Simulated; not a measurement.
# O5SBa2Co2, r2SCAN: a self-consistent calculation at fixed positions

Program: an electronic-structure code (development build), plane waves with its own PAW datasets. The cell is a crystal's, with a point defect. It was generated, and needn't be a real material.

## Input

Lengths are in Å, energies in eV and positions fractional. Keys for the starting density, mixing and convergence are left out.

```yaml
crystal:
  lattice:
    - [2.805361, 4.85885, -0.002362]
    - [-2.804993, 4.858638, -0.004988]
    - [0.002264, -0.003659, 4.835171]
  atoms:
    - { symbol: O, position: [0.767787, 0.844497, 0.25789] }
    - { symbol: S, position: [0.129537, 0.702664, 0.739734] }
    - { symbol: O, position: [0.322807, 0.859051, 0.211554] }
    - { symbol: O, position: [0.140159, 0.194513, 0.735968] }
    - { symbol: O, position: [0.861521, 0.32278, 0.242746] }
    - { symbol: O, position: [0.611325, 0.195596, 0.738562] }
    - { symbol: Ba, position: [0.37859, 0.348039, 0.281223] }
    - { symbol: Ba, position: [0.619157, 0.692045, 0.765207] }
    - { symbol: Co, position: [0.000999, 0.987377, 0.024025], spin: 3.0 }
    - { symbol: Co, position: [0.971639, 0.985255, 0.519255], spin: 3.0 }
kpoints:
  mp_grid: { grid: [4, 4, 4], shift: [0.0, 0.0, 0.5] }
magnetization:
  spin_polarized: true
scf:
  occupations: { method: fermi_dirac }
hamiltonian:
  pseudopotentials: { kind: paw }
  xc: r2scan
total_charge: -2
basis:
  ecutwfc: 500
```

## Result

- Free energy: -25916.7838 eV per cell, -2591.6784 eV per atom (its zero depends on the PAW datasets)
- Energy extrapolated to zero smearing: -25916.7508 eV per cell
- Valence electrons: 92
- k-points at the start of the run: 32
- Spin: collinear
- Total spin moment of the cell: about -0.2 μB

Electrons near each atom are the smooth valence density's integral over a sphere (radii in Å: O 0.95, S 1.32, Ba 1.40, Co 1.39). The spheres may overlap, only waves up to 11 Å⁻¹ are summed, and the values aren't ionic charges. The spin moments are the program's own, from other spheres that don't overlap.

| Atom | Electrons | Spin moment, μB |
|---|---|---|
| O 1 | 5.65 | 0.04 |
| S 2 | 6.97 | 0.00 |
| O 3 | 5.72 | -0.03 |
| O 4 | 5.61 | -0.01 |
| O 5 | 5.69 | 0.00 |
| O 6 | 5.67 | 0.02 |
| Ba 7 | 7.58 | 0.00 |
| Ba 8 | 7.58 | 0.00 |
| Co 9 | 17.82 | 0.10 |
| Co 10 | 17.86 | -0.25 |

Long-wave Fourier components of the smooth valence density, as its integral over the cell times exp(-iG·r), in electrons:

| h k l | d, Å | Re | Im |
|---|---|---|---|
| 1 0 0 | 4.859 | 24.4 | 3.28 |
| 1 1 0 | 4.859 | 27.4 | 3.26 |
| 0 1 0 | 4.859 | 30.1 | 1.13 |
| 0 0 1 | 4.835 | -0.59 | -1.22 |
| 0 1 -1 | 3.430 | -1.25 | 2.56 |
| 1 1 -1 | 3.430 | 2.12 | -4.63 |
| 1 0 1 | 3.427 | 1.13 | -2.85 |
| 1 0 -1 | 3.427 | -1.36 | -1.95 |
| 1 1 1 | 3.425 | 0.05 | -6.11 |
| 0 1 1 | 3.425 | 2.42 | 1.31 |
| 2 1 0 | 2.805 | 19.0 | -0.83 |
| 1 -1 0 | 2.805 | 23.2 | 0.78 |
| 1 2 0 | 2.805 | 22.2 | 4.13 |
| 2 0 0 | 2.429 | 15.0 | 2.11 |

This state isn't known to be the ground state.
